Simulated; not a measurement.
# Dy2B4C4, PBE: a self-consistent calculation at fixed positions

Program: an electronic-structure code (development build), plane waves with its own PAW datasets. The cell matches entry 1526165 of the Crystallography Open Database, at 1.000 times its volume per atom.

## Input

Lengths are in Å, energies in eV and positions fractional. Keys for the starting density, mixing and convergence are left out.

```yaml
crystal:
  lattice:
    - [5.342914, 0.0, 0.0]
    - [0.0, 5.342914, 0.0]
    - [0.0, 0.0, 3.556677]
  atoms:
    - { symbol: Dy, position: [0.0, 0.0, 0.0] }
    - { symbol: Dy, position: [0.5, 0.5, 0.0] }
    - { symbol: B, position: [0.3633, 0.8633, 0.5] }
    - { symbol: B, position: [0.1367, 0.3633, 0.5] }
    - { symbol: B, position: [0.6367, 0.1367, 0.5] }
    - { symbol: B, position: [0.8633, 0.6367, 0.5] }
    - { symbol: C, position: [0.1636, 0.6636, 0.5] }
    - { symbol: C, position: [0.3364, 0.1636, 0.5] }
    - { symbol: C, position: [0.8364, 0.3364, 0.5] }
    - { symbol: C, position: [0.6636, 0.8364, 0.5] }
kpoints:
  mp_grid: { grid: [4, 4, 5], shift: [0.0, 0.0, 0.0] }
magnetization:
  spin_polarized: false
scf:
  occupations: { method: fermi_dirac, width: 0.0935 }
  lower_state_search: "off"
hamiltonian:
  pseudopotentials: { kind: paw }
  xc: pbe
basis:
  ecutwfc: 420
```

## Result

- Free energy: -22835.3736 eV per cell, -2283.5374 eV per atom (its zero depends on the PAW datasets)
- Energy extrapolated to zero smearing: -22834.7188 eV per cell
- Valence electrons: 68
- k-points at the start of the run: 18
- Spin: not polarised

Electrons near each atom are the smooth valence density's integral over a sphere (radii in Å: Dy 1.40, B 1.15, C 1.06). The spheres may overlap, only waves up to 11 Å⁻¹ are summed, and the values aren't ionic charges.

| Atom | Electrons |
|---|---|
| Dy 1 | 18.03 |
| Dy 2 | 18.03 |
| B 3 | 3.82 |
| B 4 | 3.82 |
| B 5 | 3.82 |
| B 6 | 3.82 |
| C 7 | 4.32 |
| C 8 | 4.32 |
| C 9 | 4.32 |
| C 10 | 4.32 |

Long-wave Fourier components of the smooth valence density, as its integral over the cell times exp(-iG·r), in electrons:

| h k l | d, Å | Re | Im |
|---|---|---|---|
| 1 1 0 | 3.778 | 23.0 | 0.00 |
| 1 -1 0 | 3.778 | 23.0 | 0.00 |
| 0 0 1 | 3.557 | 10.2 | 0.00 |
| 0 2 0 | 2.671 | 18.3 | 0.00 |
| 2 0 0 | 2.671 | 18.3 | 0.00 |
| 1 1 1 | 2.590 | 26.6 | 0.00 |
| 1 1 -1 | 2.590 | 26.6 | 0.00 |
| 1 -1 1 | 2.590 | 26.6 | 0.00 |
| 1 -1 -1 | 2.590 | 26.6 | 0.00 |
| 1 2 0 | 2.389 | -2.83 | 0.00 |
| 1 -2 0 | 2.389 | 2.83 | 0.00 |
| 2 1 0 | 2.389 | 2.83 | 0.00 |
| 2 -1 0 | 2.389 | -2.83 | 0.00 |
| 0 2 1 | 2.136 | 22.0 | 0.00 |

This state isn't known to be the ground state.
